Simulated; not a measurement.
# Te4In2Ag2, a composed functional: a self-consistent calculation at fixed positions

Program: an electronic-structure code (development build), plane waves with its own PAW datasets. The cell matches entry 1509413 of the Crystallography Open Database, at 1.026 times its volume per atom.

## Input

Lengths are in Å, energies in eV and positions fractional. Keys for the starting density, mixing and convergence are left out.

```yaml
crystal:
  lattice:
    - [0.0, 6.461022, 0.0]
    - [6.461022, 0.0, 0.0]
    - [3.230511, 3.230511, -6.33394]
  atoms:
    - { symbol: Te, position: [0.375, 0.375, 0.75] }
    - { symbol: Te, position: [0.625, 0.125, 0.25] }
    - { symbol: Te, position: [0.875, 0.875, 0.75] }
    - { symbol: Te, position: [0.125, 0.625, 0.25] }
    - { symbol: In, position: [0.5, 0.5, 0.0] }
    - { symbol: In, position: [0.25, 0.75, 0.5] }
    - { symbol: Ag, position: [0.0, 0.0, 0.0] }
    - { symbol: Ag, position: [0.75, 0.25, 0.5] }
kpoints:
  mp_grid: { grid: [3, 3, 3], shift: [0.0, 0.0, 0.5] }
magnetization:
  spin_polarized: false
scf:
  occupations: { method: fermi_dirac }
  lower_state_search: "off"
hamiltonian:
  pseudopotentials: { kind: paw }
  xc: { exchange: { pbe: 0.29, rpbe: 0.71 }, correlation: lda }
basis:
  ecutwfc: 420
```

## Result

- Free energy: -54803.8061 eV per cell, -6850.4758 eV per atom (its zero depends on the PAW datasets)
- Energy extrapolated to zero smearing: -54803.8058 eV per cell
- Valence electrons: 128
- k-points at the start of the run: 6
- Spin: not polarised

Electrons near each atom are the smooth valence density's integral over a sphere (radii in Å: Te 1.40, In 1.40, Ag 1.40). The spheres may overlap, only waves up to 11 Å⁻¹ are summed, and the values aren't ionic charges.

| Atom | Electrons |
|---|---|
| Te 1 | 14.23 |
| Te 2 | 14.23 |
| Te 3 | 14.23 |
| Te 4 | 14.23 |
| In 5 | 11.50 |
| In 6 | 11.50 |
| Ag 7 | 18.09 |
| Ag 8 | 18.09 |

Long-wave Fourier components of the smooth valence density, as its integral over the cell times exp(-iG·r), in electrons:

| h k l | d, Å | Re | Im |
|---|---|---|---|
| 0 1 0 | 5.756 | 6.00 | -6.00 |
| 0 1 1 | 5.756 | 6.00 | 6.00 |
| 1 0 0 | 5.756 | 6.00 | 6.00 |
| 1 0 1 | 5.756 | 6.00 | -6.00 |
| 1 1 0 | 3.705 | 46.5 | 44.3 |
| 1 1 2 | 3.705 | 46.5 | -44.3 |
| 1 -1 1 | 3.705 | 46.5 | 44.3 |
| 1 -1 -1 | 3.705 | 46.5 | -44.3 |
| 0 1 2 | 3.535 | 5.56 | -5.56 |
| 0 1 -1 | 3.535 | 5.56 | 5.56 |
| 1 0 2 | 3.535 | 5.56 | 5.56 |
| 1 0 -1 | 3.535 | 5.56 | -5.56 |
| 0 2 1 | 3.231 | 2.59 | 0.00 |
| 2 0 1 | 3.231 | 2.59 | 0.00 |

This state isn't known to be the ground state.
